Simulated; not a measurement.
# Re2La, r2SCAN: a self-consistent calculation at fixed positions

Program: an electronic-structure code (development build), plane waves with its own PAW datasets. The cell is a known structure type with other elements put in, then strained and with its atoms displaced. It was generated, and needn't be a real material.

## Input

Lengths are in Å, energies in eV and positions fractional. Keys for the starting density, mixing and convergence are left out.

```yaml
crystal:
  lattice:
    - [4.36648, -0.081612, 0.048592]
    - [-2.253918, 3.99028, 0.060667]
    - [0.042565, 0.08594, 3.887936]
  atoms:
    - { symbol: Re, position: [0.342868, 0.612967, 0.539539] }
    - { symbol: Re, position: [0.685675, 0.298593, 0.513062] }
    - { symbol: La, position: [0.039616, 0.064132, 0.98874] }
kpoints:
  mp_grid: { grid: [5, 5, 5], shift: [0.5, 0.5, 0.0] }
magnetization:
  spin_polarized: false
scf:
  occupations: { method: fermi_dirac, width: 0.1369 }
  lower_state_search: "off"
hamiltonian:
  pseudopotentials: { kind: paw }
  xc: r2scan
basis:
  ecutwfc: 500
```

## Result

- Free energy: -28023.9812 eV per cell, -9341.3271 eV per atom (its zero depends on the PAW datasets)
- Energy extrapolated to zero smearing: -28023.8867 eV per cell
- Valence electrons: 41
- k-points at the start of the run: 63
- Spin: not polarised

Electrons near each atom are the smooth valence density's integral over a sphere (radii in Å: Re 1.40, La 1.40). The spheres may overlap, only waves up to 11 Å⁻¹ are summed, and the values aren't ionic charges.

| Atom | Electrons |
|---|---|
| Re 1 | 13.81 |
| Re 2 | 13.79 |
| La 3 | 8.43 |

Long-wave Fourier components of the smooth valence density, as its integral over the cell times exp(-iG·r), in electrons:

| h k l | d, Å | Re | Im |
|---|---|---|---|
| 0 1 0 | 3.945 | -5.69 | -5.53 |
| 0 0 1 | 3.884 | -14.5 | 3.83 |
| 1 -1 0 | 3.880 | -3.43 | 4.45 |
| 1 0 0 | 3.759 | -4.13 | -0.53 |
| 0 1 1 | 2.831 | 10.8 | -0.33 |
| 1 0 1 | 2.759 | 11.2 | -2.65 |
| 1 -1 -1 | 2.747 | 11.3 | -1.35 |
| 1 -1 1 | 2.744 | 8.38 | -2.29 |
| 0 1 -1 | 2.708 | 11.0 | 2.41 |
| 1 0 -1 | 2.648 | 8.58 | -0.53 |
| 1 -2 0 | 2.290 | 10.9 | -5.70 |
| 1 1 0 | 2.216 | 12.2 | 0.83 |
| 2 -1 0 | 2.182 | 11.4 | -4.87 |
| 1 -2 -1 | 1.996 | -6.76 | 4.86 |

This state isn't known to be the ground state.
